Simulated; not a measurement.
# Na2MgC2N5, r2SCAN: a self-consistent calculation at fixed positions

Program: an electronic-structure code (development build), plane waves with its own PAW datasets. The cell is a crystal's, with a point defect. It was generated, and needn't be a real material.

## Input

Lengths are in Å, energies in eV and positions fractional. Keys for the starting density, mixing and convergence are left out.

```yaml
crystal:
  lattice:
    - [4.984709, -0.028121, 0.018897]
    - [-2.516708, 4.299397, -0.008132]
    - [-2.479561, 1.444185, 5.50176]
  atoms:
    - { symbol: Na, position: [0.194031, 0.783307, 0.590183] }
    - { symbol: Na, position: [0.807645, 0.18037, 0.434839] }
    - { symbol: Mg, position: [0.02871, 0.05105, 0.992288] }
    - { symbol: C, position: [0.397686, 0.568534, 0.232458] }
    - { symbol: C, position: [0.571292, 0.389265, 0.77699] }
    - { symbol: "N", position: [0.719505, 0.674887, 0.253839] }
    - { symbol: "N", position: [0.332917, 0.801643, 0.225676] }
    - { symbol: "N", position: [0.218555, 0.315699, 0.235654] }
    - { symbol: "N", position: [0.667771, 0.209982, 0.762611] }
    - { symbol: "N", position: [0.789294, 0.701019, 0.758386] }
kpoints:
  mp_grid: { grid: [4, 4, 3], shift: [0.0, 0.0, 0.0] }
magnetization:
  spin_polarized: false
scf:
  occupations: { method: gaussian, width: 0.0736 }
  lower_state_search: "off"
hamiltonian:
  pseudopotentials: { kind: paw }
  xc: r2scan
basis:
  ecutwfc: 500
```

## Result

- Free energy: -7325.3873 eV per cell, -732.5387 eV per atom (its zero depends on the PAW datasets)
- Energy extrapolated to zero smearing: -7325.3763 eV per cell
- Valence electrons: 61
- k-points at the start of the run: 26
- Spin: not polarised

Electrons near each atom are the smooth valence density's integral over a sphere (radii in Å: Na 1.40, Mg 1.40, C 1.06, N 1.02). The spheres may overlap, only waves up to 11 Å⁻¹ are summed, and the values aren't ionic charges.

| Atom | Electrons |
|---|---|
| Na 1 | 8.36 |
| Na 2 | 8.41 |
| Mg 3 | 9.34 |
| C 4 | 6.09 |
| C 5 | 4.80 |
| N 6 | 4.95 |
| N 7 | 5.03 |
| N 8 | 5.59 |
| N 9 | 5.22 |
| N 10 | 4.98 |

Long-wave Fourier components of the smooth valence density, as its integral over the cell times exp(-iG·r), in electrons:

| h k l | d, Å | Re | Im |
|---|---|---|---|
| 0 0 1 | 5.511 | -2.88 | -3.15 |
| 1 -1 -1 | 4.182 | 3.35 | 4.55 |
| 1 0 0 | 4.157 | 5.20 | 2.22 |
| 0 1 0 | 4.147 | 5.32 | 1.21 |
| 1 -1 0 | 3.845 | 1.63 | 1.07 |
| 0 1 1 | 3.805 | 2.88 | -0.28 |
| 1 0 -1 | 3.795 | 9.37 | -3.56 |
| 1 0 1 | 2.986 | -3.51 | -1.08 |
| 1 -1 -2 | 2.980 | 1.87 | 0.87 |
| 0 1 -1 | 2.974 | 3.07 | -4.25 |
| 0 0 2 | 2.755 | -5.18 | -0.81 |
| 1 -1 1 | 2.636 | 25.6 | -4.14 |
| 0 1 2 | 2.619 | 24.1 | -4.32 |
| 1 0 -2 | 2.610 | 26.2 | -2.47 |

This state isn't known to be the ground state.
